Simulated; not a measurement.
# LaO3MnH3ReK, a composed functional: a self-consistent calculation at fixed positions

Program: an electronic-structure code (development build), plane waves with its own PAW datasets. The cell is a stack of two films. It was generated, and needn't be a real material.

## Input

Lengths are in Å, energies in eV and positions fractional. Keys for the starting density, mixing and convergence are left out.

```yaml
crystal:
  lattice:
    - [3.966088, -0.047435, 0.019307]
    - [0.067083, -5.682838, 0.025619]
    - [0.029728, -0.027893, 5.967792]
  atoms:
    - { symbol: La, position: [0.788802, 0.333634, 0.344988] }
    - { symbol: O, position: [0.307241, 0.601347, 0.102716] }
    - { symbol: O, position: [0.293234, 0.090397, 0.109182] }
    - { symbol: O, position: [0.795171, 0.834356, 0.331202] }
    - { symbol: Mn, position: [0.326747, 0.83763, 0.322019] }
    - { symbol: H, position: [0.602574, 0.596532, 0.62249] }
    - { symbol: H, position: [0.129128, 0.83383, 0.849109] }
    - { symbol: H, position: [0.620438, 0.097917, 0.590884] }
    - { symbol: Re, position: [0.630694, 0.835739, 0.85619] }
    - { symbol: K, position: [0.108775, 0.353796, 0.843962] }
kpoints:
  mp_grid: { grid: [5, 3, 3], shift: [0.5, 0.5, 0.0] }
magnetization:
  spin_polarized: false
scf:
  occupations: { method: fermi_dirac, width: 0.0398 }
  lower_state_search: "off"
hamiltonian:
  pseudopotentials: { kind: paw }
  xc: { exchange: { pbe: 0.38, rpbe: 0.62 }, correlation: lyp }
basis:
  ecutwfc: 420
```

## Result

- Free energy: -24308.6279 eV per cell, -2430.8628 eV per atom (its zero depends on the PAW datasets)
- Energy extrapolated to zero smearing: -24308.5983 eV per cell
- Valence electrons: 71
- k-points at the start of the run: 23
- Spin: not polarised

Electrons near each atom are the smooth valence density's integral over a sphere (radii in Å: La 1.40, O 0.95, Mn 1.40, H 0.66, Re 1.40, K 1.40). The spheres may overlap, only waves up to 11 Å⁻¹ are summed, and the values aren't ionic charges.

| Atom | Electrons |
|---|---|
| La 1 | 8.16 |
| O 2 | 5.61 |
| O 3 | 5.60 |
| O 4 | 5.60 |
| Mn 5 | 15.12 |
| H 6 | 0.67 |
| H 7 | 0.66 |
| H 8 | 0.68 |
| Re 9 | 13.17 |
| K 10 | 8.08 |

Long-wave Fourier components of the smooth valence density, as its integral over the cell times exp(-iG·r), in electrons:

| h k l | d, Å | Re | Im |
|---|---|---|---|
| 0 0 1 | 5.967 | 6.83 | -12.4 |
| 0 1 0 | 5.681 | 8.43 | 15.3 |
| 0 1 1 | 4.133 | 4.23 | -4.56 |
| 0 1 -1 | 4.096 | -6.18 | 4.18 |
| 1 0 0 | 3.965 | -8.72 | -5.49 |
| 1 0 1 | 3.317 | -10.5 | -4.03 |
| 1 1 0 | 3.288 | -7.09 | -12.5 |
| 1 0 -1 | 3.288 | 7.56 | -9.39 |
| 1 -1 0 | 3.216 | -7.91 | 12.2 |
| 0 0 2 | 2.984 | -12.1 | 18.8 |
| 1 1 1 | 2.896 | -14.4 | -12.0 |
| 1 1 -1 | 2.864 | -3.61 | 15.3 |
| 0 2 0 | 2.841 | -10.0 | 18.2 |
| 1 -1 1 | 2.834 | -4.03 | 17.1 |

This state isn't known to be the ground state.
